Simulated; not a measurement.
# SnEuPd2, PBE: a self-consistent calculation at fixed positions

Program: an electronic-structure code (development build), plane waves with its own PAW datasets. The cell is a known structure type with other elements put in, at an estimated volume. It was generated, and needn't be a real material.

## Input

Lengths are in Å, energies in eV and positions fractional. Keys for the starting density, mixing and convergence are left out.

```yaml
crystal:
  lattice:
    - [0.0, 3.398253, 3.398253]
    - [3.398253, 0.0, 3.398253]
    - [3.398253, 3.398253, 0.0]
  atoms:
    - { symbol: Sn, position: [0.0, 0.0, 0.0] }
    - { symbol: Eu, position: [0.5, 0.5, 0.5] }
    - { symbol: Pd, position: [0.25, 0.25, 0.25] }
    - { symbol: Pd, position: [0.75, 0.75, 0.75] }
kpoints:
  mp_grid: { grid: [5, 5, 5], shift: [0.0, 0.0, 0.0] }
magnetization:
  spin_polarized: false
scf:
  occupations: { method: fermi_dirac }
  lower_state_search: "off"
hamiltonian:
  pseudopotentials: { kind: paw }
  xc: pbe
basis:
  ecutwfc: 420
```

## Result

- Free energy: -28732.7890 eV per cell, -7183.1973 eV per atom (its zero depends on the PAW datasets)
- Energy extrapolated to zero smearing: -28732.3815 eV per cell
- Valence electrons: 67
- k-points at the start of the run: 10
- Spin: not polarised

Electrons near each atom are the smooth valence density's integral over a sphere (radii in Å: Sn 1.40, Eu 1.40, Pd 1.40). The spheres may overlap, only waves up to 11 Å⁻¹ are summed, and the values aren't ionic charges.

| Atom | Electrons |
|---|---|
| Sn 1 | 12.30 |
| Eu 2 | 14.89 |
| Pd 3 | 17.30 |
| Pd 4 | 17.30 |

Long-wave Fourier components of the smooth valence density, as the integral over the cell of the density times exp(-iG·r), in electrons:

| h k l | d, Å | Re | Im |
|---|---|---|---|
| 0 1 0 | 3.924 | -1.88 | 0.00 |
| 1 0 0 | 3.924 | -1.88 | 0.00 |
| 1 1 1 | 3.924 | -1.88 | 0.00 |
| 0 0 1 | 3.924 | -1.88 | 0.00 |
| 0 1 1 | 3.398 | -5.87 | 0.00 |
| 1 0 1 | 3.398 | -5.87 | 0.00 |
| 1 1 0 | 3.398 | -5.87 | 0.00 |
| 1 2 1 | 2.403 | 32.9 | 0.00 |
| 2 1 1 | 2.403 | 32.9 | 0.00 |
| 0 1 -1 | 2.403 | 32.9 | 0.00 |
| 1 0 -1 | 2.403 | 32.9 | 0.00 |
| 1 1 2 | 2.403 | 32.9 | 0.00 |
| 1 -1 0 | 2.403 | 32.9 | 0.00 |
| 1 2 2 | 2.049 | -0.72 | 0.00 |

This state isn't known to be the ground state. Spin polarisation was switched off, and a magnetic state may lie much lower.
